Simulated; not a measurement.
# K2CaC2O6, PBE: a self-consistent calculation at fixed positions

Program: an electronic-structure code (development build), plane waves with its own PAW datasets. The cell matches entry 9009292 of the Crystallography Open Database, at 0.985 times its volume per atom.

## Input

Lengths are in Å, energies in eV and positions fractional. Keys for the starting density, mixing and convergence are left out.

```yaml
crystal:
  lattice:
    - [5.360211, 0.0, 0.0]
    - [-2.680105, 4.64208, 0.0]
    - [-2.680105, 1.547357, 6.023227]
  atoms:
    - { symbol: K, position: [0.20909, 0.79091, 0.62727] }
    - { symbol: K, position: [0.79091, 0.20909, 0.37273] }
    - { symbol: Ca, position: [0.0, 0.0, 0.0] }
    - { symbol: C, position: [0.58945, 0.41055, 0.76835] }
    - { symbol: C, position: [0.41055, 0.58945, 0.23165] }
    - { symbol: O, position: [0.72499, 0.27501, 0.76208] }
    - { symbol: O, position: [0.72499, 0.6879, 0.76208] }
    - { symbol: O, position: [0.3121, 0.27501, 0.76208] }
    - { symbol: O, position: [0.27501, 0.72499, 0.23792] }
    - { symbol: O, position: [0.6879, 0.72499, 0.23792] }
    - { symbol: O, position: [0.27501, 0.3121, 0.23792] }
kpoints:
  mp_grid: { grid: [4, 4, 3], shift: [0.0, 0.0, 0.5] }
magnetization:
  spin_polarized: false
scf:
  occupations: { method: fermi_dirac, width: 0.0636 }
  lower_state_search: "off"
hamiltonian:
  pseudopotentials: { kind: paw }
  xc: pbe
basis:
  ecutwfc: 420
```

## Result

- Free energy: -8806.2010 eV per cell, -800.5637 eV per atom (its zero depends on the PAW datasets)
- Energy extrapolated to zero smearing: -8806.2010 eV per cell
- Valence electrons: 72
- k-points at the start of the run: 17
- Spin: not polarised

Electrons near each atom are the smooth valence density's integral over a sphere (radii in Å: K 1.40, Ca 1.40, C 1.06, O 0.95). The spheres may overlap, only waves up to 11 Å⁻¹ are summed, and the values aren't ionic charges.

| Atom | Electrons |
|---|---|
| K 1 | 7.87 |
| K 2 | 7.87 |
| Ca 3 | 8.60 |
| C 4 | 6.07 |
| C 5 | 6.07 |
| O 6 | 5.99 |
| O 7 | 5.99 |
| O 8 | 5.99 |
| O 9 | 5.99 |
| O 10 | 5.99 |
| O 11 | 5.99 |

Long-wave Fourier components of the smooth valence density, as its integral over the cell times exp(-iG·r), in electrons:

| h k l | d, Å | Re | Im |
|---|---|---|---|
| 0 0 1 | 6.023 | 1.13 | 0.00 |
| 0 1 0 | 4.496 | -1.43 | 0.00 |
| 1 0 0 | 4.496 | -1.43 | 0.00 |
| 1 -1 -1 | 4.496 | -1.43 | 0.00 |
| 0 1 1 | 4.129 | 8.64 | 0.00 |
| 1 -1 0 | 4.129 | 8.64 | 0.00 |
| 1 0 -1 | 4.129 | 8.64 | 0.00 |
| 0 1 -1 | 3.237 | -1.48 | 0.00 |
| 1 0 1 | 3.237 | -1.48 | 0.00 |
| 1 -1 -2 | 3.237 | -1.48 | 0.00 |
| 0 0 2 | 3.012 | -25.6 | 0.00 |
| 0 1 2 | 2.852 | 25.7 | 0.00 |
| 1 0 -2 | 2.852 | 25.7 | 0.00 |
| 1 -1 1 | 2.852 | 25.7 | 0.00 |

This state isn't known to be the ground state.
